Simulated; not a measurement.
# Sr2MnO4, PBE: a self-consistent calculation at fixed positions

Program: an electronic-structure code (development build), plane waves with its own PAW datasets. The cell matches entry 1008125 of the Crystallography Open Database, at 0.988 times its volume per atom.

## Input

Lengths are in Å, energies in eV and positions fractional. Keys for the starting density, mixing and convergence are left out.

```yaml
crystal:
  lattice:
    - [0.0, 3.772039, 0.0]
    - [3.772039, 0.0, 0.0]
    - [1.88602, 1.88602, -6.223317]
  atoms:
    - { symbol: Sr, position: [0.356, 0.356, 0.288] }
    - { symbol: Sr, position: [0.644, 0.644, 0.712] }
    - { symbol: Mn, position: [0.0, 0.0, 0.0] }
    - { symbol: O, position: [0.5, 0.0, 0.0] }
    - { symbol: O, position: [0.0, 0.5, 0.0] }
    - { symbol: O, position: [0.157, 0.157, 0.686] }
    - { symbol: O, position: [0.843, 0.843, 0.314] }
kpoints:
  mp_grid: { grid: [5, 5, 3], shift: [0.0, 0.0, 0.5] }
magnetization:
  spin_polarized: false
scf:
  occupations: { method: gaussian, width: 0.0802 }
  lower_state_search: "off"
hamiltonian:
  pseudopotentials: { kind: paw }
  xc: pbe
basis:
  ecutwfc: 420
```

## Result

- Free energy: -13263.1650 eV per cell, -1894.7379 eV per atom (its zero depends on the PAW datasets)
- Energy extrapolated to zero smearing: -13263.1510 eV per cell
- Valence electrons: 59
- k-points at the start of the run: 24
- Spin: not polarised

Electrons near each atom are the smooth valence density's integral over a sphere (radii in Å: Sr 1.40, Mn 1.40, O 0.95). The spheres may overlap, only waves up to 11 Å⁻¹ are summed, and the values aren't ionic charges.

| Atom | Electrons |
|---|---|
| Sr 1 | 8.15 |
| Sr 2 | 8.15 |
| Mn 3 | 15.92 |
| O 4 | 5.73 |
| O 5 | 5.73 |
| O 6 | 5.65 |
| O 7 | 5.65 |

Long-wave Fourier components of the smooth valence density, as its integral over the cell times exp(-iG·r), in electrons:

| h k l | d, Å | Re | Im |
|---|---|---|---|
| 0 0 1 | 6.223 | 16.5 | 0.00 |
| 0 1 1 | 3.610 | 9.80 | 0.00 |
| 1 0 1 | 3.610 | 9.80 | 0.00 |
| 0 1 0 | 3.610 | 9.80 | 0.00 |
| 1 0 0 | 3.610 | 9.80 | 0.00 |
| 0 0 2 | 3.112 | 4.40 | 0.00 |
| 0 1 2 | 2.791 | 9.00 | 0.00 |
| 1 0 2 | 2.791 | 9.00 | 0.00 |
| 0 1 -1 | 2.791 | 9.00 | 0.00 |
| 1 0 -1 | 2.791 | 9.00 | 0.00 |
| 1 1 1 | 2.667 | 17.6 | 0.00 |
| 1 -1 0 | 2.667 | 17.6 | 0.00 |
| 1 1 0 | 2.452 | -3.49 | 0.00 |
| 1 1 2 | 2.452 | -3.49 | 0.00 |

This state isn't known to be the ground state.
